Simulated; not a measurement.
# Hf2SiTe2, PBE: a self-consistent calculation at fixed positions

Program: an electronic-structure code (development build), plane waves with its own PAW datasets. The cell is a crystal's, with a point defect. It was generated, and needn't be a real material.

## Input

Lengths are in Å, energies in eV and positions fractional. Keys for the starting density, mixing and convergence are left out.

```yaml
crystal:
  lattice:
    - [3.622818, 0.005851, 0.009773]
    - [0.005851, 3.721216, -0.063257]
    - [0.025911, -0.167708, 9.834442]
  atoms:
    - { symbol: Hf, position: [0.024014, 0.504102, 0.223922] }
    - { symbol: Hf, position: [0.451523, 0.011747, 0.78025] }
    - { symbol: Si, position: [0.496176, 0.507675, 0.001586] }
    - { symbol: Te, position: [0.01387, 0.470494, 0.640819] }
    - { symbol: Te, position: [0.45712, 0.008468, 0.345653] }
kpoints:
  mp_grid: { grid: [5, 5, 2], shift: [0.5, 0.0, 0.5] }
magnetization:
  spin_polarized: false
scf:
  occupations: { method: fermi_dirac }
  lower_state_search: "off"
hamiltonian:
  pseudopotentials: { kind: paw }
  xc: pbe
basis:
  ecutwfc: 420
```

## Result

- Free energy: -46039.4307 eV per cell, -9207.8861 eV per atom (its zero depends on the PAW datasets)
- Energy extrapolated to zero smearing: -46039.3894 eV per cell
- Valence electrons: 88
- k-points at the start of the run: 25
- Spin: not polarised

Electrons near each atom are the smooth valence density's integral over a sphere (radii in Å: Hf 1.40, Si 1.40, Te 1.40). The spheres may overlap, only waves up to 11 Å⁻¹ are summed, and the values aren't ionic charges.

| Atom | Electrons |
|---|---|
| Hf 1 | 23.96 |
| Hf 2 | 23.86 |
| Si 3 | 3.08 |
| Te 4 | 14.25 |
| Te 5 | 14.32 |

Long-wave Fourier components of the smooth valence density, as its integral over the cell times exp(-iG·r), in electrons:

| h k l | d, Å | Re | Im |
|---|---|---|---|
| 0 0 1 | 9.830 | -5.73 | -0.91 |
| 0 0 2 | 4.915 | -45.5 | 0.39 |
| 0 1 0 | 3.720 | -1.74 | -3.51 |
| 1 0 0 | 3.623 | -0.74 | -12.7 |
| 0 1 -1 | 3.519 | -3.47 | -19.0 |
| 0 1 1 | 3.440 | 2.46 | 21.7 |
| 1 0 1 | 3.405 | -1.65 | -18.8 |
| 1 0 -1 | 3.393 | -3.87 | 20.0 |
| 0 0 3 | 3.277 | 1.63 | 3.10 |
| 0 1 -2 | 3.016 | -1.56 | -28.6 |
| 1 0 2 | 2.924 | 2.16 | -20.4 |
| 0 1 2 | 2.918 | -2.60 | 30.5 |
| 1 0 -2 | 2.909 | -2.89 | 36.8 |
| 1 1 0 | 2.600 | -46.1 | -3.34 |

This state isn't known to be the ground state.
